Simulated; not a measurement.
# Te2HoRb, PBE: a self-consistent calculation at fixed positions

Program: an electronic-structure code (development build), plane waves with its own PAW datasets. The cell is a known structure type with other elements put in, then strained and with its atoms displaced. It was generated, and needn't be a real material.

## Input

Lengths are in Å, energies in eV and positions fractional. Keys for the starting density, mixing and convergence are left out.

```yaml
crystal:
  lattice:
    - [2.203604, 3.706435, 0.064443]
    - [-2.113447, 3.654382, 0.106685]
    - [-2.22304, 1.386817, 8.125162]
  atoms:
    - { symbol: Te, position: [0.241036, 0.524201, 0.702741] }
    - { symbol: Te, position: [0.773656, 0.468591, 0.310742] }
    - { symbol: Ho, position: [0.493127, 0.999781, 0.501706] }
    - { symbol: Rb, position: [0.002611, 0.992803, 0.009052] }
kpoints:
  mp_grid: { grid: [5, 5, 3], shift: [0.0, 0.0, 0.5] }
magnetization:
  spin_polarized: false
scf:
  occupations: { method: fermi_dirac }
  lower_state_search: "off"
hamiltonian:
  pseudopotentials: { kind: paw }
  xc: pbe
basis:
  ecutwfc: 420
```

## Result

- Free energy: -28548.7915 eV per cell, -7137.1979 eV per atom (its zero depends on the PAW datasets)
- Energy extrapolated to zero smearing: -28548.4559 eV per cell
- Valence electrons: 62
- k-points at the start of the run: 38
- Spin: not polarised

Electrons near each atom are the smooth valence density's integral over a sphere (radii in Å: Te 1.40, Ho 1.40, Rb 1.40). The spheres may overlap, only waves up to 11 Å⁻¹ are summed, and the values aren't ionic charges.

| Atom | Electrons |
|---|---|
| Te 1 | 14.27 |
| Te 2 | 14.30 |
| Ho 3 | 19.05 |
| Rb 4 | 7.50 |

Long-wave Fourier components of the smooth valence density, as its integral over the cell times exp(-iG·r), in electrons:

| h k l | d, Å | Re | Im |
|---|---|---|---|
| 0 0 1 | 8.068 | -21.4 | 0.18 |
| 0 0 2 | 4.034 | 3.31 | 0.57 |
| 1 0 0 | 3.722 | -7.82 | -0.86 |
| 0 1 1 | 3.662 | -6.43 | 0.01 |
| 1 1 0 | 3.610 | -8.41 | -0.58 |
| 1 0 -1 | 3.587 | -0.97 | 1.10 |
| 1 1 1 | 3.564 | -0.74 | 1.75 |
| 0 1 0 | 3.483 | -1.15 | -0.23 |
| 1 0 1 | 3.204 | 36.6 | -1.47 |
| 0 1 2 | 3.204 | 36.1 | -1.68 |
| 1 1 -1 | 3.079 | 35.7 | 1.46 |
| 1 1 2 | 2.996 | 1.25 | -1.83 |
| 1 0 -2 | 2.962 | 0.81 | -0.09 |
| 0 1 -1 | 2.874 | -0.36 | 0.82 |

This state isn't known to be the ground state.
